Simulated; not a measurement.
# Cm4O4, r2SCAN +U: a self-consistent calculation at fixed positions

Program: an electronic-structure code (development build), plane waves with its own PAW datasets. The cell is strained, with displaced atoms. It was generated, and needn't be a real material.

## Input

Lengths are in Å, energies in eV and positions fractional. Keys for the starting density, mixing and convergence are left out.

```yaml
crystal:
  lattice:
    - [-2.563194, -0.001818, 2.515202]
    - [2.590563, -5.159569, 2.546206]
    - [2.581522, 5.146892, 2.529894]
  atoms:
    - { symbol: Cm, position: [0.957708, 0.987113, 0.984457], spin: 7.0 }
    - { symbol: Cm, position: [0.998658, 0.504005, 0.511347], spin: 7.0 }
    - { symbol: Cm, position: [0.501135, 0.992087, 0.523643], spin: 7.0 }
    - { symbol: Cm, position: [0.495081, 0.485284, 0.005085], spin: 7.0 }
    - { symbol: O, position: [0.983951, 0.244961, 0.736092] }
    - { symbol: O, position: [0.013456, 0.735776, 0.239939] }
    - { symbol: O, position: [0.505737, 0.249346, 0.246579] }
    - { symbol: O, position: [0.494508, 0.738868, 0.752124] }
kpoints:
  mp_grid: { grid: [5, 3, 3], shift: [0.0, 0.5, 0.5] }
magnetization:
  spin_polarized: true
scf:
  occupations: { method: methfessel_paxton, width: 0.0147 }
hamiltonian:
  pseudopotentials: { kind: paw }
  xc: r2scan
  hubbard:
    projectors: all-electron-ortho-atomic
    sites: [{ species: Cm, l: f, u_eff: 4.36 }]
basis:
  ecutwfc: 500
```

## Result

- Free energy: -67081.4510 eV per cell, -8385.1814 eV per atom (its zero depends on the PAW datasets)
- Energy extrapolated to zero smearing: -67081.4510 eV per cell
- Valence electrons: 96
- k-points at the start of the run: 23
- Spin: collinear
- Total spin moment of the cell: about 0.3 μB

Electrons near each atom are the smooth valence density's integral over a sphere (radii in Å: Cm 1.40, O 0.95). The spheres may overlap, only waves up to 11 Å⁻¹ are summed, and the values aren't ionic charges. The spin moments are the program's own, from other spheres that don't overlap.

| Atom | Electrons | Spin moment, μB |
|---|---|---|
| Cm 1 | 15.40 | 6.57 |
| Cm 2 | 15.39 | -6.62 |
| Cm 3 | 15.40 | 6.59 |
| Cm 4 | 15.39 | -6.62 |
| O 5 | 5.67 | 0.01 |
| O 6 | 5.64 | 0.01 |
| O 7 | 5.63 | 0.01 |
| O 8 | 5.69 | 0.01 |

Long-wave Fourier components of the smooth valence density, as the integral over the cell of the density times exp(-iG·r), in electrons:

| h k l | d, Å | Re | Im |
|---|---|---|---|
| 0 1 0 | 5.937 | -0.65 | 0.91 |
| 0 0 1 | 5.918 | 0.18 | 4.24 |
| 0 1 -1 | 5.153 | 0.36 | -3.65 |
| 0 1 1 | 3.623 | -0.24 | 2.30 |
| 1 0 0 | 3.591 | -0.42 | 2.87 |
| 0 2 -1 | 3.108 | -0.06 | 0.00 |
| 0 1 -2 | 3.100 | 0.57 | -0.48 |
| 1 -1 0 | 3.093 | -1.30 | 1.39 |
| 1 0 -1 | 3.092 | 0.02 | 1.56 |
| 1 1 0 | 3.052 | 0.56 | 4.40 |
| 1 0 1 | 3.048 | -1.58 | 2.50 |
| 0 2 0 | 2.969 | 19.8 | 2.00 |
| 0 0 2 | 2.959 | 19.2 | -4.29 |
| 1 1 -1 | 2.947 | 19.2 | 5.84 |

This state isn't known to be the ground state. An open f shell has many self-consistent states, and a run often ends in a higher one.
